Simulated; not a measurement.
# Pr3InN, BLYP: a self-consistent calculation at fixed positions

Program: an electronic-structure code (development build), plane waves with its own PAW datasets. The cell is disordered. It was generated, and needn't be a real material.

## Input

Lengths are in Å, energies in eV and positions fractional. Keys for the starting density, mixing and convergence are left out.

```yaml
crystal:
  lattice:
    - [4.548752, -0.985259, -0.654147]
    - [-0.363945, 5.82535, -0.179603]
    - [1.076378, 1.033381, 4.877213]
  atoms:
    - { symbol: Pr, position: [0.991157, 0.400401, 0.661878] }
    - { symbol: Pr, position: [0.661581, 0.840904, 0.583412] }
    - { symbol: Pr, position: [0.154402, 0.767159, 0.083833] }
    - { symbol: In, position: [0.128069, 0.228994, 0.193835] }
    - { symbol: "N", position: [0.557571, 0.388646, 0.35281] }
kpoints:
  mp_grid: { grid: [4, 3, 4], shift: [0.5, 0.0, 0.5] }
magnetization:
  spin_polarized: false
scf:
  occupations: { method: fermi_dirac, width: 0.0414 }
  lower_state_search: "off"
hamiltonian:
  pseudopotentials: { kind: paw }
  xc: blyp
basis:
  ecutwfc: 420
```

## Result

- Free energy: -26857.4819 eV per cell, -5371.4964 eV per atom (its zero depends on the PAW datasets)
- Energy extrapolated to zero smearing: -26857.3835 eV per cell
- Valence electrons: 57
- k-points at the start of the run: 24
- Spin: not polarised

Electrons near each atom are the smooth valence density's integral over a sphere (radii in Å: Pr 1.40, In 1.40, N 1.02). The spheres may overlap, only waves up to 11 Å⁻¹ are summed, and the values aren't ionic charges.

| Atom | Electrons |
|---|---|
| Pr 1 | 10.63 |
| Pr 2 | 10.54 |
| Pr 3 | 10.60 |
| In 4 | 11.82 |
| N 5 | 4.52 |

Long-wave Fourier components of the smooth valence density, as its integral over the cell times exp(-iG·r), in electrons:

| h k l | d, Å | Re | Im |
|---|---|---|---|
| 0 1 0 | 5.545 | -3.68 | -1.41 |
| 0 0 1 | 5.021 | -3.97 | -5.50 |
| 1 0 0 | 4.519 | 12.0 | -5.03 |
| 1 -1 0 | 4.094 | 0.34 | 8.29 |
| 0 1 1 | 4.092 | -3.67 | -0.58 |
| 1 0 1 | 3.491 | -3.57 | -13.7 |
| 0 1 -1 | 3.437 | 8.51 | 3.33 |
| 1 -1 -1 | 3.271 | 3.37 | 1.82 |
| 1 0 -1 | 3.241 | 16.4 | -11.3 |
| 1 1 0 | 3.111 | -6.63 | -5.71 |
| 1 -1 1 | 3.083 | -7.58 | -13.9 |
| 1 1 1 | 2.841 | 6.48 | -5.50 |
| 0 2 0 | 2.773 | -11.6 | 11.5 |
| 1 -2 0 | 2.717 | 0.42 | 8.63 |

This state isn't known to be the ground state.
